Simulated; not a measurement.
# Zn6As4, PBE: a self-consistent calculation at fixed positions

Program: an electronic-structure code (development build), plane waves with its own PAW datasets. The cell is strained, with displaced atoms. It was generated, and needn't be a real material.

## Input

Lengths are in Å, energies in eV and positions fractional. Keys for the starting density, mixing and convergence are left out.

```yaml
crystal:
  lattice:
    - [5.853275, 0.002295, -0.000144]
    - [0.002295, 5.846828, -0.002595]
    - [-0.000144, -0.002595, 5.848227]
  atoms:
    - { symbol: Zn, position: [0.024754, 0.526472, 0.513206] }
    - { symbol: Zn, position: [0.962182, 0.475911, 0.986724] }
    - { symbol: Zn, position: [0.480139, 0.983371, 0.502361] }
    - { symbol: Zn, position: [0.978694, 0.986078, 0.494167] }
    - { symbol: Zn, position: [0.53506, 0.987614, 0.996251] }
    - { symbol: Zn, position: [0.453078, 0.469151, 0.034193] }
    - { symbol: As, position: [0.262575, 0.251856, 0.228975] }
    - { symbol: As, position: [0.252802, 0.764331, 0.746287] }
    - { symbol: As, position: [0.732115, 0.765827, 0.260453] }
    - { symbol: As, position: [0.779116, 0.240392, 0.76787] }
kpoints:
  mp_grid: { grid: [3, 3, 3], shift: [0.0, 0.5, 0.5] }
magnetization:
  spin_polarized: false
scf:
  occupations: { method: cold, width: 0.0152 }
  lower_state_search: "off"
hamiltonian:
  pseudopotentials: { kind: paw }
  xc: pbe
basis:
  ecutwfc: 420
```

## Result

- Free energy: -39336.6783 eV per cell, -3933.6678 eV per atom (its zero depends on the PAW datasets)
- Energy extrapolated to zero smearing: -39336.6783 eV per cell
- Valence electrons: 132
- k-points at the start of the run: 14
- Spin: not polarised

Electrons near each atom are the smooth valence density's integral over a sphere (radii in Å: Zn 1.40, As 1.40). The spheres may overlap, only waves up to 11 Å⁻¹ are summed, and the values aren't ionic charges.

| Atom | Electrons |
|---|---|
| Zn 1 | 11.25 |
| Zn 2 | 11.40 |
| Zn 3 | 11.39 |
| Zn 4 | 11.37 |
| Zn 5 | 11.39 |
| Zn 6 | 11.54 |
| As 7 | 14.46 |
| As 8 | 14.27 |
| As 9 | 14.28 |
| As 10 | 14.33 |

Long-wave Fourier components of the smooth valence density, as its integral over the cell times exp(-iG·r), in electrons:

| h k l | d, Å | Re | Im |
|---|---|---|---|
| 1 0 0 | 5.853 | -0.09 | -0.08 |
| 0 0 1 | 5.848 | 1.81 | -0.42 |
| 0 1 0 | 5.847 | 3.51 | 0.85 |
| 1 1 0 | 4.138 | -19.1 | 3.45 |
| 1 0 -1 | 4.137 | -17.9 | -4.81 |
| 1 0 1 | 4.137 | -18.6 | 9.38 |
| 0 1 -1 | 4.137 | -18.4 | -11.2 |
| 1 -1 0 | 4.135 | -18.7 | 6.86 |
| 0 1 1 | 4.133 | -19.2 | -8.83 |
| 1 1 -1 | 3.379 | -5.12 | -40.0 |
| 1 -1 1 | 3.377 | 0.01 | -44.0 |
| 1 1 1 | 3.377 | 3.65 | 38.5 |
| 1 -1 -1 | 3.375 | 0.01 | 49.3 |
| 2 0 0 | 2.927 | 7.10 | 9.84 |

This state isn't known to be the ground state.
